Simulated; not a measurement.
# Rh, r2SCANh: a self-consistent calculation at fixed positions

Program: an electronic-structure code (development build), plane waves with its own PAW datasets. The cell is a known structure type with other elements put in, at an estimated volume. It was generated, and needn't be a real material.

## Input

Lengths are in Å, energies in eV and positions fractional. Keys for the starting density, mixing and convergence are left out.

```yaml
crystal:
  lattice:
    - [0.0, 1.920836, 1.920836]
    - [1.920836, 0.0, 1.920836]
    - [1.920836, 1.920836, 0.0]
  atoms:
    - { symbol: Rh, position: [0.0, 0.0, 0.0] }
kpoints:
  mp_grid: { grid: [5, 5, 5], shift: [0, 0, 0] }
magnetization:
  spin_polarized: false
scf:
  occupations: { method: methfessel_paxton, width: 0.0353 }
hamiltonian:
  pseudopotentials: { kind: paw }
  xc: r2scanh
basis:
  ecutwfc: 500
```

## Result

The hybrid ran on the mesh above. Its free energy and density were then corrected to a 8×8×8 mesh, by adding the change that an r2SCAN run showed between the two meshes.

- Free energy: -6414.5003 eV per cell, -6414.5003 eV per atom (its zero depends on the PAW datasets)
- Valence electrons: 17
- k-points at the start of the run: 10
- Spin: not polarised

Electrons near each atom are the smooth valence density's integral over a sphere (radii in Å: Rh 1.40). The spheres may overlap, only waves up to 11 Å⁻¹ are summed, and the values aren't ionic charges.

| Atom | Electrons |
|---|---|
| Rh 1 | 16.36 |

Long-wave Fourier components of the smooth valence density, as its integral over the cell times exp(-iG·r), in electrons:

| h k l | d, Å | Re | Im |
|---|---|---|---|
| 0 0 1 | 2.218 | 7.69 | 0.00 |
| 0 1 0 | 2.218 | 7.69 | 0.00 |
| 1 0 0 | 2.218 | 7.69 | 0.00 |
| 1 1 1 | 2.218 | 7.69 | 0.00 |
| 0 1 1 | 1.921 | 6.24 | 0.00 |
| 1 0 1 | 1.921 | 6.24 | 0.00 |
| 1 1 0 | 1.921 | 6.24 | 0.00 |
| 1 2 1 | 1.358 | 2.87 | 0.00 |
| 2 1 1 | 1.358 | 2.87 | 0.00 |
| 0 1 -1 | 1.358 | 2.87 | 0.00 |
| 1 0 -1 | 1.358 | 2.87 | 0.00 |
| 1 1 2 | 1.358 | 2.87 | 0.00 |
| 1 -1 0 | 1.358 | 2.87 | 0.00 |
| 1 2 2 | 1.158 | 1.63 | 0.00 |

A later search on this cell and these settings reached a state 13 meV per atom lower, so the state above isn't the ground state.
